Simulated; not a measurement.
# F6Ti2K2, r2SCAN +U: a self-consistent calculation at fixed positions

Program: an electronic-structure code (development build), plane waves with its own PAW datasets. The cell is a known structure type with other elements put in, at an estimated volume. It was generated, and needn't be a real material.

## Input

Lengths are in Å, energies in eV and positions fractional. Keys for the starting density, mixing and convergence are left out.

```yaml
crystal:
  lattice:
    - [-3.05095011, 3.05095011, 4.04385095]
    - [3.05095011, -3.05095011, 4.04385095]
    - [3.05095011, 3.05095011, -4.04385095]
  atoms:
    - { symbol: F, position: [0.75, 0.25, 0.5] }
    - { symbol: F, position: [0.25, 0.75, 0.5] }
    - { symbol: Ti, position: [0.5, 0.0, 0.5] }
    - { symbol: Ti, position: [0.0, 0.5, 0.5] }
    - { symbol: K, position: [0.25, 0.25, 0.0] }
    - { symbol: K, position: [0.75, 0.75, 0.0] }
    - { symbol: F, position: [0.732, 0.232, 0.964] }
    - { symbol: F, position: [0.232, 0.268, 0.5] }
    - { symbol: F, position: [0.268, 0.768, 0.036] }
    - { symbol: F, position: [0.768, 0.732, 0.5] }
kpoints:
  mp_grid: { grid: [4, 4, 4], shift: [0.5, 0.5, 0.5] }
magnetization:
  spin_polarized: false
scf:
  occupations: { method: methfessel_paxton, width: 0.1435 }
  lower_state_search: "off"
hamiltonian:
  pseudopotentials: { kind: paw }
  xc: r2scan
  hubbard:
    projectors: all-electron-ortho-atomic
    sites: [{ species: Ti, l: d, u_eff: 5.6 }]
basis:
  ecutwfc: 500
```

## Result

- Free energy: -12959.0365 eV per cell, -1295.9036 eV per atom (its zero depends on the PAW datasets)
- Energy extrapolated to zero smearing: -12959.0365 eV per cell
- Valence electrons: 84
- k-points at the start of the run: 11
- Spin: not polarised

Electrons near each atom are the smooth valence density's integral over a sphere (radii in Å: F 0.96, Ti 1.40, K 1.40). The spheres may overlap, only waves up to 11 Å⁻¹ are summed, and the values aren't ionic charges.

| Atom | Electrons |
|---|---|
| F 1 | 6.81 |
| F 2 | 6.81 |
| Ti 3 | 11.19 |
| Ti 4 | 11.19 |
| K 5 | 7.80 |
| K 6 | 7.80 |
| F 7 | 6.77 |
| F 8 | 6.77 |
| F 9 | 6.77 |
| F 10 | 6.77 |

Eigenvalues of the Hubbard occupation matrices (for one spin):

- Ti 3 3d: 0.04 0.06 0.07 0.12 0.99
- Ti 4 3d: 0.04 0.06 0.07 0.12 0.99

Long-wave Fourier components of the smooth valence density, as its integral over the cell times exp(-iG·r), in electrons:

| h k l | d, Å | Re | Im |
|---|---|---|---|
| 1 -1 0 | 4.315 | -18.3 | 0.00 |
| 0 0 1 | 4.315 | -18.3 | 0.00 |
| 1 1 -1 | 4.044 | 17.3 | 0.00 |
| 1 -1 1 | 3.051 | 14.6 | 0.00 |
| 1 -1 -1 | 3.051 | 14.6 | 0.00 |
| 0 2 -1 | 2.950 | -13.6 | 0.00 |
| 1 1 -2 | 2.950 | -13.6 | 0.00 |
| 2 0 -1 | 2.950 | -13.6 | 0.00 |
| 1 1 0 | 2.950 | -13.6 | 0.00 |
| 1 -2 1 | 2.586 | 4.24 | 0.00 |
| 1 0 -2 | 2.586 | 4.24 | 0.00 |
| 1 -2 0 | 2.586 | -4.24 | 0.00 |
| 2 -1 -1 | 2.586 | -4.24 | 0.00 |
| 0 1 1 | 2.586 | 4.24 | 0.00 |

This state isn't known to be the ground state.
